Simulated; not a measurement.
# Ge4Ru4Yb2, PBE: a self-consistent calculation at fixed positions

Program: an electronic-structure code (development build), plane waves with its own PAW datasets. The cell is strained, with displaced atoms. It was generated, and needn't be a real material.

## Input

Lengths are in Å, energies in eV and positions fractional. Keys for the starting density, mixing and convergence are left out.

```yaml
crystal:
  lattice:
    - [-2.174685, 6.315541, 4.721404]
    - [4.044664, -0.071946, -0.038258]
    - [2.030793, 2.083367, -4.755179]
  atoms:
    - { symbol: Ge, position: [0.193701, 0.420784, 0.407551] }
    - { symbol: Ge, position: [0.72174, 0.396608, 0.947952] }
    - { symbol: Ge, position: [0.314904, 0.58429, 0.108407] }
    - { symbol: Ge, position: [0.841715, 0.679975, 0.565393] }
    - { symbol: Ru, position: [0.365832, 0.252568, 0.867223] }
    - { symbol: Ru, position: [0.837841, 0.25161, 0.39761] }
    - { symbol: Ru, position: [0.118686, 0.762629, 0.628889] }
    - { symbol: Ru, position: [0.633541, 0.744021, 0.140433] }
    - { symbol: Yb, position: [0.998698, 0.973077, 0.006658] }
    - { symbol: Yb, position: [0.499999, 0.027531, 0.491024] }
kpoints:
  mp_grid: { grid: [3, 5, 4], shift: [0.5, 0.0, 0.0] }
magnetization:
  spin_polarized: true
scf:
  occupations: { method: gaussian, width: 0.0426 }
hamiltonian:
  pseudopotentials: { kind: paw }
  xc: pbe
basis:
  ecutwfc: 420
```

## Result

- Free energy: -68284.9067 eV per cell, -6828.4907 eV per atom (its zero depends on the PAW datasets)
- Energy extrapolated to zero smearing: -68284.9019 eV per cell
- Valence electrons: 168
- k-points at the start of the run: 31
- Spin: collinear, with every site's spin moment under 0.01 μB

Electrons near each atom are the smooth valence density's integral over a sphere (radii in Å: Ge 1.40, Ru 1.40, Yb 1.40). The spheres may overlap, only waves up to 11 Å⁻¹ are summed, and the values aren't ionic charges.

| Atom | Electrons |
|---|---|
| Ge 1 | 13.80 |
| Ge 2 | 13.58 |
| Ge 3 | 13.87 |
| Ge 4 | 14.43 |
| Ru 5 | 15.29 |
| Ru 6 | 15.78 |
| Ru 7 | 15.56 |
| Ru 8 | 15.46 |
| Yb 9 | 22.18 |
| Yb 10 | 22.16 |

Long-wave Fourier components of the smooth valence density, as its integral over the cell times exp(-iG·r), in electrons:

| h k l | d, Å | Re | Im |
|---|---|---|---|
| 1 0 0 | 7.648 | 3.06 | 2.27 |
| 0 0 1 | 5.061 | -2.77 | -6.30 |
| 1 0 -1 | 4.727 | -5.10 | -6.26 |
| 1 0 1 | 3.849 | 8.16 | 5.41 |
| 2 0 0 | 3.824 | -0.22 | 6.13 |
| 1 -1 -1 | 3.743 | 7.93 | -1.32 |
| 0 1 0 | 3.691 | 4.40 | 3.44 |
| 1 -1 0 | 3.615 | 1.62 | -6.67 |
| 0 1 1 | 3.543 | -3.18 | 6.04 |
| 2 0 -1 | 3.437 | 1.67 | -6.06 |
| 2 -1 -1 | 3.205 | -0.68 | 0.49 |
| 1 1 0 | 3.094 | -0.71 | 14.2 |
| 2 -1 0 | 2.964 | 32.7 | -9.27 |
| 1 1 1 | 2.862 | 30.2 | -10.2 |

This state isn't known to be the ground state.
